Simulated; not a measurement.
# Tb4Au4As8, PBE: a self-consistent calculation at fixed positions

Program: an electronic-structure code (development build), plane waves with its own PAW datasets. The cell is a slab in vacuum. It was generated, and needn't be a real material.

## Input

Lengths are in Å, energies in eV and positions fractional. Keys for the starting density, mixing and convergence are left out.

```yaml
crystal:
  lattice:
    - [9.977599, 0.0, 0.0]
    - [-0.025103, -4.003839, 0.0]
    - [0.0, 0.0, 20.196917]
  atoms:
    - { symbol: Tb, position: [0.228883, 0.255556, 0.150001] }
    - { symbol: Tb, position: [0.227592, 0.280836, 0.35121] }
    - { symbol: Tb, position: [0.762688, 0.764846, 0.050797] }
    - { symbol: Tb, position: [0.766842, 0.766636, 0.248216] }
    - { symbol: Au, position: [0.508681, 0.258209, 0.050677] }
    - { symbol: Au, position: [0.504333, 0.271158, 0.251149] }
    - { symbol: Au, position: [0.505389, 0.765661, 0.151869] }
    - { symbol: Au, position: [0.497731, 0.753439, 0.347986] }
    - { symbol: As, position: [0.996956, 0.262158, 0.054498] }
    - { symbol: As, position: [0.994382, 0.264096, 0.24975] }
    - { symbol: As, position: [0.988467, 0.770764, 0.1516] }
    - { symbol: As, position: [0.992587, 0.777952, 0.346555] }
    - { symbol: As, position: [0.334411, 0.775598, 0.051949] }
    - { symbol: As, position: [0.334145, 0.779647, 0.243495] }
    - { symbol: As, position: [0.665846, 0.272208, 0.149142] }
    - { symbol: As, position: [0.652245, 0.277571, 0.346552] }
kpoints:
  mp_grid: { grid: [2, 5, 1], shift: [0.5, 0.5, 0.0] }
magnetization:
  spin_polarized: false
scf:
  occupations: { method: fermi_dirac }
  lower_state_search: "off"
hamiltonian:
  pseudopotentials: { kind: paw }
  xc: pbe
basis:
  ecutwfc: 420
```

## Result

- Free energy: -131207.0263 eV per cell, -8200.4391 eV per atom (its zero depends on the PAW datasets)
- Energy extrapolated to zero smearing: -131205.3677 eV per cell
- Valence electrons: 272
- k-points at the start of the run: 5
- Spin: not polarised

Electrons near each atom are the smooth valence density's integral over a sphere (radii in Å: Tb 1.40, Au 1.40, As 1.40). The spheres may overlap, only waves up to 11 Å⁻¹ are summed, and the values aren't ionic charges.

| Atom | Electrons |
|---|---|
| Tb 1 | 16.89 |
| Tb 2 | 16.81 |
| Tb 3 | 16.85 |
| Tb 4 | 16.92 |
| Au 5 | 17.92 |
| Au 6 | 18.15 |
| Au 7 | 18.12 |
| Au 8 | 17.96 |
| As 9 | 13.85 |
| As 10 | 13.95 |
| As 11 | 13.96 |
| As 12 | 13.86 |
| As 13 | 13.97 |
| As 14 | 14.26 |
| As 15 | 14.33 |
| As 16 | 14.18 |

Long-wave Fourier components of the smooth valence density, as the integral over the cell of the density times exp(-iG·r), in electrons:

| h k l | d, Å | Re | Im |
|---|---|---|---|
| 0 0 1 | 20.197 | 64.7 | -198 |
| 0 0 2 | 10.098 | -55.2 | -41.0 |
| 1 0 0 | 9.977 | -36.8 | 3.86 |
| 1 0 1 | 8.945 | -7.45 | 33.3 |
| 1 0 -1 | 8.945 | -9.97 | -19.1 |
| 1 0 2 | 7.098 | 11.4 | 5.52 |
| 1 0 -2 | 7.098 | 1.47 | -3.23 |
| 0 0 3 | 6.732 | 32.7 | -24.8 |
| 1 0 3 | 5.581 | -9.99 | 5.97 |
| 1 0 -3 | 5.581 | -2.21 | -0.30 |
| 0 0 4 | 5.049 | -18.2 | -53.9 |
| 2 0 0 | 4.989 | 30.8 | -2.29 |
| 2 0 1 | 4.843 | -0.39 | -11.1 |
| 2 0 -1 | 4.843 | 9.91 | 35.0 |

This state isn't known to be the ground state. Spin polarisation was switched off, and a magnetic state may lie much lower.
